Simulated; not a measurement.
# S8Na12Au4, a composed functional: a self-consistent calculation at fixed positions

Program: an electronic-structure code (development build), plane waves with its own PAW datasets. The cell is a slab in vacuum. It was generated, and needn't be a real material.

## Input

Lengths are in Å, energies in eV and positions fractional. Keys for the starting density, mixing and convergence are left out.

```yaml
crystal:
  lattice:
    - [7.046602, 0.0, 0.0]
    - [3.039237, -6.462035, 0.0]
    - [0.0, 0.0, 23.659114]
  atoms:
    - { symbol: S, position: [0.361273, 0.330944, 0.193137] }
    - { symbol: S, position: [0.667016, 0.611261, 0.453196] }
    - { symbol: S, position: [0.657041, 0.618963, 0.250753] }
    - { symbol: S, position: [0.969842, 0.889353, 0.51696] }
    - { symbol: S, position: [0.991836, 0.977205, 0.117461] }
    - { symbol: S, position: [0.316949, 0.249574, 0.380835] }
    - { symbol: S, position: [0.69991, 0.699176, 0.060862] }
    - { symbol: S, position: [0.010937, 0.966602, 0.322032] }
    - { symbol: Na, position: [0.78528, 0.19259, 0.218796] }
    - { symbol: Na, position: [0.099053, 0.463239, 0.490283] }
    - { symbol: Na, position: [0.005737, 0.288891, 0.029995] }
    - { symbol: Na, position: [0.313588, 0.54957, 0.294016] }
    - { symbol: Na, position: [0.418802, 0.679296, 0.149011] }
    - { symbol: Na, position: [0.71849, 0.956554, 0.408789] }
    - { symbol: Na, position: [0.570774, 0.113372, 0.086356] }
    - { symbol: Na, position: [0.879662, 0.397019, 0.352115] }
    - { symbol: Na, position: [0.042722, 0.767915, 0.016334] }
    - { symbol: Na, position: [0.350497, 0.03558, 0.281751] }
    - { symbol: Na, position: [0.924819, 0.644073, 0.162794] }
    - { symbol: Na, position: [0.245441, 0.916513, 0.426202] }
    - { symbol: Au, position: [0.181719, 0.157481, 0.156361] }
    - { symbol: Au, position: [0.485694, 0.425931, 0.420655] }
    - { symbol: Au, position: [0.522567, 0.525797, 0.0246] }
    - { symbol: Au, position: [0.832506, 0.788273, 0.28674] }
kpoints:
  mp_grid: { grid: [3, 3, 1], shift: [0.5, 0.0, 0.0] }
magnetization:
  spin_polarized: false
scf:
  occupations: { method: fermi_dirac, width: 0.0246 }
  lower_state_search: "off"
hamiltonian:
  pseudopotentials: { kind: paw }
  xc: { exchange: r2scan, correlation: pbe }
basis:
  ecutwfc: 500
```

## Result

- Free energy: -77775.0717 eV per cell, -3240.6280 eV per atom (its zero depends on the PAW datasets)
- Energy extrapolated to zero smearing: -77775.0399 eV per cell
- Valence electrons: 232
- k-points at the start of the run: 5
- Spin: not polarised

Electrons near each atom are the smooth valence density's integral over a sphere (radii in Å: S 1.32, Na 1.40, Au 1.40). The spheres may overlap, only waves up to 11 Å⁻¹ are summed, and the values aren't ionic charges.

| Atom | Electrons |
|---|---|
| S 1 | 5.43 |
| S 2 | 5.31 |
| S 3 | 5.50 |
| S 4 | 5.03 |
| S 5 | 5.37 |
| S 6 | 5.46 |
| S 7 | 5.43 |
| S 8 | 5.43 |
| Na 9 | 8.25 |
| Na 10 | 8.16 |
| Na 11 | 8.15 |
| Na 12 | 8.25 |
| Na 13 | 8.24 |
| Na 14 | 8.25 |
| Na 15 | 8.24 |
| Na 16 | 8.24 |
| Na 17 | 8.20 |
| Na 18 | 8.26 |
| Na 19 | 8.26 |
| Na 20 | 8.22 |
| Au 21 | 17.96 |
| Au 22 | 17.99 |
| Au 23 | 17.87 |
| Au 24 | 18.08 |

Long-wave Fourier components of the smooth valence density, as its integral over the cell times exp(-iG·r), in electrons:

| h k l | d, Å | Re | Im |
|---|---|---|---|
| 0 0 1 | 23.659 | 4.46 | -139 |
| 0 0 2 | 11.830 | 11.4 | -0.17 |
| 0 0 3 | 7.886 | 6.66 | -42.5 |
| 0 1 0 | 6.462 | -16.3 | 6.12 |
| 1 0 0 | 6.377 | -1.88 | 1.71 |
| 0 1 1 | 6.234 | 0.08 | -3.21 |
| 0 1 -1 | 6.234 | -1.52 | 1.07 |
| 1 0 1 | 6.157 | 1.85 | 0.73 |
| 1 0 -1 | 6.157 | -1.94 | 0.05 |
| 1 1 0 | 5.989 | 6.11 | 3.93 |
| 0 0 4 | 5.915 | 12.0 | 0.91 |
| 1 1 1 | 5.806 | 6.77 | -10.4 |
| 1 1 -1 | 5.806 | 5.36 | -24.8 |
| 0 1 2 | 5.671 | -30.6 | -8.92 |

This state isn't known to be the ground state.
